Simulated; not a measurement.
# Se8Sc8, PBE: a self-consistent calculation at fixed positions

Program: an electronic-structure code (development build), plane waves with its own PAW datasets. The cell is strained, with displaced atoms. It was generated, and needn't be a real material.

## Input

Lengths are in Å, energies in eV and positions fractional. Keys for the starting density, mixing and convergence are left out.

```yaml
crystal:
  lattice:
    - [-0.062924, 5.641045, 5.539019]
    - [8.095663, -2.715567, -0.199342]
    - [5.446108, 5.578132, -1.2e-05]
  atoms:
    - { symbol: Se, position: [0.500593, 0.250824, 0.11933] }
    - { symbol: Se, position: [0.520268, 0.256169, 0.615374] }
    - { symbol: Se, position: [0.988552, 0.739685, 0.395189] }
    - { symbol: Se, position: [0.996771, 0.74549, 0.885243] }
    - { symbol: Se, position: [0.999954, 0.253119, 0.115738] }
    - { symbol: Se, position: [0.009609, 0.255866, 0.613053] }
    - { symbol: Se, position: [0.503473, 0.753311, 0.379179] }
    - { symbol: Se, position: [0.482039, 0.751048, 0.869278] }
    - { symbol: Sc, position: [0.995857, 0.003398, 0.998278] }
    - { symbol: Sc, position: [0.98465, 0.993965, 0.505504] }
    - { symbol: Sc, position: [0.500976, 0.504155, 0.242296] }
    - { symbol: Sc, position: [0.516072, 0.511715, 0.741004] }
    - { symbol: Sc, position: [0.500592, 0.991288, 0.997064] }
    - { symbol: Sc, position: [0.504313, 0.99144, 0.483653] }
    - { symbol: Sc, position: [0.998924, 0.495892, 0.232339] }
    - { symbol: Sc, position: [0.008654, 0.503087, 0.750725] }
kpoints:
  mp_grid: { grid: [4, 3, 4], shift: [0.5, 0.5, 0.5] }
magnetization:
  spin_polarized: false
scf:
  occupations: { method: fermi_dirac }
  lower_state_search: "off"
hamiltonian:
  pseudopotentials: { kind: paw }
  xc: pbe
basis:
  ecutwfc: 420
```

## Result

- Free energy: -60864.1905 eV per cell, -3804.0119 eV per atom (its zero depends on the PAW datasets)
- Energy extrapolated to zero smearing: -60864.0231 eV per cell
- Valence electrons: 216
- k-points at the start of the run: 24
- Spin: not polarised

Electrons near each atom are the smooth valence density's integral over a sphere (radii in Å: Se 1.40, Sc 1.40). The spheres may overlap, only waves up to 11 Å⁻¹ are summed, and the values aren't ionic charges.

| Atom | Electrons |
|---|---|
| Se 1 | 15.23 |
| Se 2 | 15.22 |
| Se 3 | 15.25 |
| Se 4 | 15.27 |
| Se 5 | 15.30 |
| Se 6 | 15.24 |
| Se 7 | 15.32 |
| Se 8 | 15.31 |
| Sc 9 | 9.58 |
| Sc 10 | 9.57 |
| Sc 11 | 9.56 |
| Sc 12 | 9.65 |
| Sc 13 | 9.57 |
| Sc 14 | 9.67 |
| Sc 15 | 9.69 |
| Sc 16 | 9.63 |

Long-wave Fourier components of the smooth valence density, as the integral over the cell of the density times exp(-iG·r), in electrons:

| h k l | d, Å | Re | Im |
|---|---|---|---|
| 1 0 1 | 6.724 | 2.28 | -1.97 |
| 0 1 1 | 6.609 | -2.81 | -2.15 |
| 1 -1 0 | 6.432 | -2.94 | 2.72 |
| 0 1 0 | 6.125 | -2.41 | 2.04 |
| 1 0 0 | 5.434 | 0.13 | 2.95 |
| 0 0 1 | 4.985 | -0.58 | 0.57 |
| 1 1 1 | 4.932 | 0.83 | 2.78 |
| 1 -1 1 | 4.210 | -1.50 | -0.98 |
| 0 2 1 | 4.122 | 2.63 | -2.48 |
| 1 1 2 | 3.897 | -0.12 | 1.39 |
| 1 -2 0 | 3.841 | 0.04 | 3.22 |
| 2 -1 1 | 3.788 | -2.44 | 4.97 |
| 2 0 1 | 3.734 | 3.44 | 3.90 |
| 1 -2 -1 | 3.726 | 1.43 | 0.31 |

This state isn't known to be the ground state.
